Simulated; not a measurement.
# CdGa2S4, r2SCAN: a self-consistent calculation at fixed positions

Program: an electronic-structure code (development build), plane waves with its own PAW datasets. The cell is a known structure type with other elements put in, then strained and with its atoms displaced. It was generated, and needn't be a real material.

## Input

Lengths are in Å, energies in eV and positions fractional. Keys for the starting density, mixing and convergence are left out.

```yaml
crystal:
  lattice:
    - [-0.042454, 5.29255, -0.102371]
    - [5.50054, -0.042454, 0.15722]
    - [2.582978, 2.720155, -5.081271]
  atoms:
    - { symbol: Cd, position: [0.989476, 0.988677, 0.99769] }
    - { symbol: Ga, position: [0.504034, 0.489287, 0.001468] }
    - { symbol: Ga, position: [0.750197, 0.240946, 0.500346] }
    - { symbol: S, position: [0.41506, 0.425432, 0.715336] }
    - { symbol: S, position: [0.5871, 0.129193, 0.271931] }
    - { symbol: S, position: [0.866483, 0.857364, 0.737536] }
    - { symbol: S, position: [0.137125, 0.601948, 0.273312] }
kpoints:
  mp_grid: { grid: [4, 4, 4], shift: [0.0, 0.5, 0.5] }
magnetization:
  spin_polarized: false
scf:
  occupations: { method: methfessel_paxton, width: 0.1909 }
  lower_state_search: "off"
hamiltonian:
  pseudopotentials: { kind: paw }
  xc: r2scan
basis:
  ecutwfc: 500
```

## Result

- Free energy: -19477.4241 eV per cell, -2782.4892 eV per atom (its zero depends on the PAW datasets)
- Energy extrapolated to zero smearing: -19477.4241 eV per cell
- Valence electrons: 70
- k-points at the start of the run: 32
- Spin: not polarised

Electrons near each atom are the smooth valence density's integral over a sphere (radii in Å: Cd 1.40, Ga 1.40, S 1.32). The spheres may overlap, only waves up to 11 Å⁻¹ are summed, and the values aren't ionic charges.

| Atom | Electrons |
|---|---|
| Cd 1 | 18.86 |
| Ga 2 | 12.52 |
| Ga 3 | 12.37 |
| S 4 | 5.46 |
| S 5 | 5.48 |
| S 6 | 5.49 |
| S 7 | 5.42 |

Long-wave Fourier components of the smooth valence density, as the integral over the cell of the density times exp(-iG·r), in electrons:

| h k l | d, Å | Re | Im |
|---|---|---|---|
| 0 0 1 | 5.100 | 14.4 | 0.15 |
| 0 1 0 | 4.955 | 4.78 | -9.55 |
| 1 0 1 | 4.769 | 4.33 | -8.59 |
| 0 1 1 | 4.726 | 3.89 | 11.2 |
| 1 0 0 | 4.625 | 4.06 | 12.1 |
| 1 -1 0 | 3.837 | 15.5 | -0.54 |
| 1 1 1 | 3.784 | 15.3 | 2.48 |
| 1 -1 1 | 3.170 | 32.3 | 10.0 |
| 1 1 0 | 3.057 | 32.0 | 13.2 |
| 1 1 2 | 3.021 | 31.2 | -7.65 |
| 1 -1 -1 | 2.973 | 31.4 | -11.7 |
| 0 1 -1 | 2.967 | 5.52 | 9.37 |
| 1 0 2 | 2.910 | 5.09 | 10.8 |
| 0 1 2 | 2.820 | 5.21 | -7.69 |

This state isn't known to be the ground state.
